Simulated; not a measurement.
# Au3Mg, PBE: a self-consistent calculation at fixed positions

Program: an electronic-structure code (development build), plane waves with its own PAW datasets. The cell is a known structure type with other elements put in, then strained and with its atoms displaced. It was generated, and needn't be a real material.

## Input

Lengths are in Å, energies in eV and positions fractional. Keys for the starting density, mixing and convergence are left out.

```yaml
crystal:
  lattice:
    - [3.910184, 0.045675, -0.010435]
    - [0.045675, 3.876917, 0.002251]
    - [-0.010435, 0.002251, 3.896173]
  atoms:
    - { symbol: Au, position: [0.014047, 0.515938, 0.495308] }
    - { symbol: Au, position: [0.511998, 0.983451, 0.492132] }
    - { symbol: Au, position: [0.465289, 0.473487, 0.992784] }
    - { symbol: Mg, position: [0.980314, 0.028786, 0.013233] }
kpoints:
  mp_grid: { grid: [5, 5, 5], shift: [0.0, 0.0, 0.0] }
magnetization:
  spin_polarized: false
scf:
  occupations: { method: fermi_dirac }
  lower_state_search: "off"
hamiltonian:
  pseudopotentials: { kind: paw }
  xc: pbe
basis:
  ecutwfc: 420
```

## Result

- Free energy: -41372.0641 eV per cell, -10343.0160 eV per atom (its zero depends on the PAW datasets)
- Energy extrapolated to zero smearing: -41372.0560 eV per cell
- Valence electrons: 67
- k-points at the start of the run: 63
- Spin: not polarised

Electrons near each atom are the smooth valence density's integral over a sphere (radii in Å: Au 1.40, Mg 1.40). The spheres may overlap, only waves up to 11 Å⁻¹ are summed, and the values aren't ionic charges.

| Atom | Electrons |
|---|---|
| Au 1 | 18.20 |
| Au 2 | 18.18 |
| Au 3 | 18.20 |
| Mg 4 | 9.48 |

Long-wave Fourier components of the smooth valence density, as its integral over the cell times exp(-iG·r), in electrons:

| h k l | d, Å | Re | Im |
|---|---|---|---|
| 1 0 0 | 3.909 | -5.94 | -2.25 |
| 0 0 1 | 3.896 | -6.20 | -1.14 |
| 0 1 0 | 3.876 | -6.09 | -0.91 |
| 1 1 0 | 2.785 | -4.69 | 5.46 |
| 1 0 -1 | 2.767 | -4.01 | -0.55 |
| 1 0 1 | 2.752 | -3.59 | -2.21 |
| 0 1 1 | 2.750 | -3.86 | -6.49 |
| 0 1 -1 | 2.746 | -3.98 | -3.97 |
| 1 -1 0 | 2.721 | -4.04 | 4.37 |
| 1 1 -1 | 2.269 | 31.1 | 0.98 |
| 1 1 1 | 2.263 | 30.7 | 2.00 |
| 1 -1 -1 | 2.236 | 30.5 | 0.32 |
| 1 -1 1 | 2.226 | 30.7 | 1.41 |
| 2 0 0 | 1.955 | 24.9 | 2.03 |

This state isn't known to be the ground state.
